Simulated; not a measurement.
# Mg3Al6, PBE: a self-consistent calculation at fixed positions

Program: an electronic-structure code (development build), plane waves with its own PAW datasets. The cell is a known structure type with other elements put in, then strained and with its atoms displaced. It was generated, and needn't be a real material.

## Input

Lengths are in Å, energies in eV and positions fractional. Keys for the starting density, mixing and convergence are left out.

```yaml
crystal:
  lattice:
    - [4.591592, -0.008907, 0.006746]
    - [-2.30351, 3.998926, -0.074025]
    - [0.009397, -0.11364, 6.385836]
  atoms:
    - { symbol: Mg, position: [0.504981, 0.513792, 0.169189] }
    - { symbol: Mg, position: [0.991914, 0.500901, 0.840156] }
    - { symbol: Mg, position: [0.504754, 0.99371, 0.496921] }
    - { symbol: Al, position: [0.861203, 0.175366, 0.17276] }
    - { symbol: Al, position: [0.665192, 0.836672, 0.836971] }
    - { symbol: Al, position: [0.841704, 0.683303, 0.50468] }
    - { symbol: Al, position: [0.167495, 0.838682, 0.166576] }
    - { symbol: Al, position: [0.318761, 0.158534, 0.829028] }
    - { symbol: Al, position: [0.16608, 0.319622, 0.502723] }
kpoints:
  mp_grid: { grid: [5, 5, 3], shift: [0.5, 0.0, 0.0] }
magnetization:
  spin_polarized: false
scf:
  occupations: { method: fermi_dirac, width: 0.053 }
  lower_state_search: "off"
hamiltonian:
  pseudopotentials: { kind: paw }
  xc: pbe
basis:
  ecutwfc: 420
```

## Result

- Free energy: -8990.0207 eV per cell, -998.8912 eV per atom (its zero depends on the PAW datasets)
- Energy extrapolated to zero smearing: -8990.0002 eV per cell
- Valence electrons: 48
- k-points at the start of the run: 38
- Spin: not polarised

Electrons near each atom are the smooth valence density's integral over a sphere (radii in Å: Mg 1.40, Al 1.40). The spheres may overlap, only waves up to 11 Å⁻¹ are summed, and the values aren't ionic charges.

| Atom | Electrons |
|---|---|
| Mg 1 | 9.72 |
| Mg 2 | 9.73 |
| Mg 3 | 9.73 |
| Al 4 | 2.67 |
| Al 5 | 2.64 |
| Al 6 | 2.65 |
| Al 7 | 2.65 |
| Al 8 | 2.64 |
| Al 9 | 2.68 |

Long-wave Fourier components of the smooth valence density, as its integral over the cell times exp(-iG·r), in electrons:

| h k l | d, Å | Re | Im |
|---|---|---|---|
| 0 0 1 | 6.383 | 0.13 | -0.39 |
| 0 1 0 | 3.993 | -6.48 | 1.03 |
| 1 -1 0 | 3.987 | -6.42 | 0.64 |
| 1 0 0 | 3.974 | -6.42 | 0.68 |
| 0 1 -1 | 3.440 | -14.2 | -0.02 |
| 1 -1 1 | 3.413 | 7.05 | -11.9 |
| 1 0 -1 | 3.397 | 7.24 | -11.5 |
| 1 -1 -1 | 3.351 | 5.46 | 10.9 |
| 1 0 1 | 3.351 | 6.96 | 11.6 |
| 0 1 1 | 3.332 | -13.2 | 0.19 |
| 0 0 2 | 3.191 | 0.30 | 0.65 |
| 0 1 -2 | 2.537 | 12.0 | 0.09 |
| 1 -1 2 | 2.516 | -6.41 | -11.0 |
| 1 0 -2 | 2.507 | -5.54 | -10.9 |

This state isn't known to be the ground state.
